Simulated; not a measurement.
# Tb5Dy, r2SCAN: a self-consistent calculation at fixed positions

Program: an electronic-structure code (development build), plane waves with its own PAW datasets. The cell is a known structure type with other elements put in, at an estimated volume. It was generated, and needn't be a real material.

## Input

Lengths are in Å, energies in eV and positions fractional. Keys for the starting density, mixing and convergence are left out.

```yaml
crystal:
  lattice:
    - [3.113322, 5.392426, 0.0]
    - [-3.113322, 5.392426, 0.0]
    - [0.0, 0.0, 5.210049]
  atoms:
    - { symbol: Tb, position: [0.3333, 0.3334, 0.0] }
    - { symbol: Tb, position: [0.6666, 0.6667, 0.0] }
    - { symbol: Tb, position: [0.5, 0.5, 0.5] }
    - { symbol: Tb, position: [0.5, 0.0, 0.5] }
    - { symbol: Tb, position: [0.0, 0.5, 0.5] }
    - { symbol: Dy, position: [0.0, 0.0, 0.0] }
kpoints:
  mp_grid: { grid: [4, 4, 4], shift: [0.0, 0.0, 0.0] }
magnetization:
  spin_polarized: false
scf:
  occupations: { method: fermi_dirac }
hamiltonian:
  pseudopotentials: { kind: paw }
  xc: r2scan
basis:
  ecutwfc: 500
```

## Result

- Free energy: -60367.1773 eV per cell, -10061.1962 eV per atom (its zero depends on the PAW datasets)
- Energy extrapolated to zero smearing: -60366.7243 eV per cell
- Valence electrons: 115
- k-points at the start of the run: 36 (the crystal's symmetry wasn't imposed)
- Spin: not polarised

Electrons near each atom are the smooth valence density's integral over a sphere (radii in Å: Tb 1.40, Dy 1.40). The spheres may overlap, only waves up to 11 Å⁻¹ are summed, and the values aren't ionic charges.

| Atom | Electrons |
|---|---|
| Tb 1 | 17.03 |
| Tb 2 | 17.03 |
| Tb 3 | 17.07 |
| Tb 4 | 17.07 |
| Tb 5 | 17.07 |
| Dy 6 | 17.72 |

Long-wave Fourier components of the smooth valence density, as its integral over the cell times exp(-iG·r), in electrons:

| h k l | d, Å | Re | Im |
|---|---|---|---|
| 0 1 0 | 5.392 | -14.9 | 0.01 |
| 1 0 0 | 5.392 | -14.9 | -0.01 |
| 1 1 0 | 5.392 | -14.9 | 0.00 |
| 0 0 1 | 5.210 | 0.96 | 0.00 |
| 0 1 1 | 3.747 | 14.5 | 0.00 |
| 0 1 -1 | 3.747 | 14.5 | 0.01 |
| 1 0 1 | 3.747 | 14.5 | 0.00 |
| 1 0 -1 | 3.747 | 14.5 | -0.01 |
| 1 1 1 | 3.747 | 14.5 | 0.00 |
| 1 1 -1 | 3.747 | 14.5 | 0.00 |
| 1 -1 0 | 3.113 | 25.1 | 0.01 |
| 1 2 0 | 3.113 | 25.1 | -0.01 |
| 2 1 0 | 3.113 | 25.1 | 0.01 |
| 0 2 0 | 2.696 | 32.8 | 0.01 |

This state isn't known to be the ground state.
